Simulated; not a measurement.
# TbGe, r2SCAN +U: a self-consistent calculation at fixed positions

Program: an electronic-structure code (development build), plane waves with its own PAW datasets. The cell is a known structure type with other elements put in, then strained and with its atoms displaced. It was generated, and needn't be a real material.

## Input

Lengths are in Å, energies in eV and positions fractional. Keys for the starting density, mixing and convergence are left out.

```yaml
crystal:
  lattice:
    - [3.893723, 0.005808, -0.008756]
    - [0.005808, 3.846055, -0.031365]
    - [-0.008756, -0.031365, 3.856494]
  atoms:
    - { symbol: Tb, position: [0.496619, 0.427492, 0.466231], spin: 6.0 }
    - { symbol: Ge, position: [0.008539, 0.005093, 0.978942] }
kpoints:
  mp_grid: { grid: [5, 5, 5], shift: [0.0, 0.5, 0.0] }
magnetization:
  spin_polarized: true
scf:
  occupations: { method: gaussian, width: 0.1081 }
hamiltonian:
  pseudopotentials: { kind: paw }
  xc: r2scan
  hubbard:
    projectors: all-electron-ortho-atomic
    sites: [{ species: Tb, l: f, u_eff: 6.59 }]
basis:
  ecutwfc: 500
```

## Result

- Free energy: -14260.4266 eV per cell, -7130.2133 eV per atom (its zero depends on the PAW datasets)
- Energy extrapolated to zero smearing: -14260.4217 eV per cell
- Valence electrons: 33
- k-points at the start of the run: 63
- Spin: collinear
- Total spin moment of the cell: about 6.3 μB

Electrons near each atom are the smooth valence density's integral over a sphere (radii in Å: Tb 1.40, Ge 1.40). The spheres may overlap, only waves up to 11 Å⁻¹ are summed, and the values aren't ionic charges. The spin moments are the program's own, from other spheres that don't overlap.

| Atom | Electrons | Spin moment, μB |
|---|---|---|
| Tb 1 | 16.54 | 6.20 |
| Ge 2 | 12.78 | -0.04 |

Eigenvalues of the Hubbard occupation matrices (spin up; spin down):

- Tb 1 4f: 1.00 1.00 1.00 1.00 1.00 1.00 1.00; 0.00 0.00 0.00 0.00 0.00 0.01 1.00

Long-wave Fourier components of the smooth valence density, as its integral over the cell times exp(-iG·r), in electrons:

| h k l | d, Å | Re | Im |
|---|---|---|---|
| 1 0 0 | 3.894 | -2.47 | -0.89 |
| 0 0 1 | 3.856 | -2.22 | -1.39 |
| 0 1 0 | 3.846 | -1.01 | -6.31 |
| 1 0 -1 | 2.746 | 19.4 | -3.70 |
| 0 1 -1 | 2.745 | 19.3 | 1.06 |
| 1 1 0 | 2.740 | 18.5 | 4.08 |
| 1 0 1 | 2.734 | 19.4 | 3.16 |
| 1 -1 0 | 2.732 | 18.7 | -4.64 |
| 0 1 1 | 2.701 | 17.2 | 7.38 |
| 1 1 -1 | 2.249 | -0.83 | -4.00 |
| 1 -1 1 | 2.238 | -0.76 | 2.79 |
| 1 -1 -1 | 2.220 | 0.74 | 4.04 |
| 1 1 1 | 2.218 | 1.04 | -5.15 |
| 2 0 0 | 1.947 | 14.4 | -0.45 |

This state isn't known to be the ground state. An open f shell has many self-consistent states, and a run often ends in a higher one.
